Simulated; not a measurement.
# Mo4Sb4, a composed functional: a self-consistent calculation at fixed positions

Program: an electronic-structure code (development build), plane waves with its own PAW datasets. The cell is a known structure type with other elements put in, at an estimated volume. It was generated, and needn't be a real material.

## Input

Lengths are in Å, energies in eV and positions fractional. Keys for the starting density, mixing and convergence are left out.

```yaml
crystal:
  lattice:
    - [0.0, 3.91802426, 0.0]
    - [3.91802426, 0.0, 0.0]
    - [1.95901213, 1.95901213, -10.64721538]
  atoms:
    - { symbol: Mo, position: [0.197, 0.197, 0.606] }
    - { symbol: Mo, position: [0.947, 0.447, 0.106] }
    - { symbol: Mo, position: [0.553, 0.053, 0.894] }
    - { symbol: Mo, position: [0.803, 0.803, 0.394] }
    - { symbol: Sb, position: [0.352, 0.352, 0.296] }
    - { symbol: Sb, position: [0.102, 0.602, 0.796] }
    - { symbol: Sb, position: [0.398, 0.898, 0.204] }
    - { symbol: Sb, position: [0.648, 0.648, 0.704] }
kpoints:
  mp_grid: { grid: [5, 5, 2], shift: [0.0, 0.0, 0.5] }
magnetization:
  spin_polarized: false
scf:
  occupations: { method: fermi_dirac }
  lower_state_search: "off"
hamiltonian:
  pseudopotentials: { kind: paw }
  xc: { exchange: { pbe: 0.74, slater: 0.26 }, correlation: pbe }
basis:
  ecutwfc: 420
```

## Result

- Free energy: -45357.3961 eV per cell, -5669.6745 eV per atom (its zero depends on the PAW datasets)
- Energy extrapolated to zero smearing: -45357.1731 eV per cell
- Valence electrons: 116
- k-points at the start of the run: 15
- Spin: not polarised

Electrons near each atom are the smooth valence density's integral over a sphere (radii in Å: Mo 1.40, Sb 1.40). The spheres may overlap, only waves up to 11 Å⁻¹ are summed, and the values aren't ionic charges.

| Atom | Electrons |
|---|---|
| Mo 1 | 12.45 |
| Mo 2 | 12.45 |
| Mo 3 | 12.45 |
| Mo 4 | 12.45 |
| Sb 5 | 14.08 |
| Sb 6 | 14.08 |
| Sb 7 | 14.08 |
| Sb 8 | 14.08 |

Long-wave Fourier components of the smooth valence density, as its integral over the cell times exp(-iG·r), in electrons:

| h k l | d, Å | Re | Im |
|---|---|---|---|
| 0 0 2 | 5.324 | -30.4 | 0.00 |
| 0 1 0 | 3.853 | -6.37 | 6.37 |
| 0 1 1 | 3.853 | -6.37 | -6.37 |
| 1 0 0 | 3.853 | -6.37 | -6.37 |
| 1 0 1 | 3.853 | -6.37 | 6.37 |
| 0 1 2 | 3.430 | 3.66 | -3.66 |
| 0 1 -1 | 3.430 | 3.66 | 3.66 |
| 1 0 2 | 3.430 | 3.66 | 3.66 |
| 1 0 -1 | 3.430 | 3.66 | -3.66 |
| 0 1 3 | 2.883 | 15.8 | 15.8 |
| 0 1 -2 | 2.883 | 15.8 | -15.8 |
| 1 0 3 | 2.883 | 15.8 | -15.8 |
| 1 0 -2 | 2.883 | 15.8 | 15.8 |
| 1 1 0 | 2.681 | -30.3 | 0.00 |

This state isn't known to be the ground state.
